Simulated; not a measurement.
# Cl4Nb2Se4, a composed functional: a self-consistent calculation at fixed positions

Program: an electronic-structure code (development build), plane waves with its own PAW datasets. The cell is a known structure type with other elements put in, at an estimated volume. It was generated, and needn't be a real material.

## Input

Lengths are in Å, energies in eV and positions fractional. Keys for the starting density, mixing and convergence are left out.

```yaml
crystal:
  lattice:
    - [6.411306, 0.0, 0.0]
    - [3.205653, -5.663253, 0.0]
    - [2.45617, 0.0, -6.378566]
  atoms:
    - { symbol: Cl, position: [0.4291, 0.5846, 0.2347] }
    - { symbol: Cl, position: [0.9863, 0.5846, 0.7653] }
    - { symbol: Cl, position: [0.5709, 0.4154, 0.7653] }
    - { symbol: Cl, position: [0.0137, 0.4154, 0.2347] }
    - { symbol: Nb, position: [0.1295, 0.741, 0.0] }
    - { symbol: Nb, position: [0.8705, 0.259, 0.0] }
    - { symbol: Se, position: [0.8532, 0.0, 0.3242] }
    - { symbol: Se, position: [0.1468, 0.0, 0.6758] }
    - { symbol: Se, position: [0.6559, 0.0, 0.1477] }
    - { symbol: Se, position: [0.3441, 0.0, 0.8523] }
kpoints:
  mp_grid: { grid: [2, 2, 2], shift: [0, 0, 0] }
magnetization:
  spin_polarized: false
scf:
  occupations: { method: cold, width: 0.0924 }
hamiltonian:
  pseudopotentials: { kind: paw }
  xc:
    exchange: pbe
    correlation: pbe
    exx: { coeff: 0.206, omega: 0.128 }
basis:
  ecutwfc: 420
```

## Result

The hybrid ran on the mesh above. Its free energy and density were then corrected to a 4×3×3 mesh, by adding the change that a PBE run showed between the two meshes.

- Free energy: -35317.5541 eV per cell, -3531.7554 eV per atom (its zero depends on the PAW datasets)
- Valence electrons: 118
- k-points at the start of the run: 6
- Spin: not polarised

Electrons near each atom are the smooth valence density's integral over a sphere (radii in Å: Cl 1.28, Nb 1.40, Se 1.40). The spheres may overlap, only waves up to 11 Å⁻¹ are summed, and the values aren't ionic charges.

| Atom | Electrons |
|---|---|
| Cl 1 | 6.23 |
| Cl 2 | 6.23 |
| Cl 3 | 6.23 |
| Cl 4 | 6.23 |
| Nb 5 | 11.39 |
| Nb 6 | 11.39 |
| Se 7 | 15.53 |
| Se 8 | 15.53 |
| Se 9 | 15.54 |
| Se 10 | 15.54 |

Long-wave Fourier components of the smooth valence density, as the integral over the cell of the density times exp(-iG·r), in electrons:

| h k l | d, Å | Re | Im |
|---|---|---|---|
| 0 0 1 | 6.379 | 28.5 | 0.00 |
| 0 1 0 | 5.663 | 35.2 | 0.00 |
| 1 0 0 | 5.290 | 16.3 | 0.00 |
| 1 1 0 | 5.290 | 16.3 | 0.00 |
| 1 0 1 | 4.910 | 29.0 | 0.00 |
| 1 1 1 | 4.910 | 29.0 | 0.00 |
| 0 1 1 | 4.235 | 1.53 | 0.00 |
| 0 1 -1 | 4.235 | 1.53 | 0.00 |
| 1 0 -1 | 3.555 | -31.8 | 0.00 |
| 1 1 -1 | 3.555 | -31.8 | 0.00 |
| 1 0 2 | 3.221 | 7.63 | 0.00 |
| 1 1 2 | 3.221 | 7.63 | 0.00 |
| 1 2 0 | 3.193 | -11.4 | 0.00 |
| 1 -1 0 | 3.193 | -11.4 | 0.00 |

This state isn't known to be the ground state.
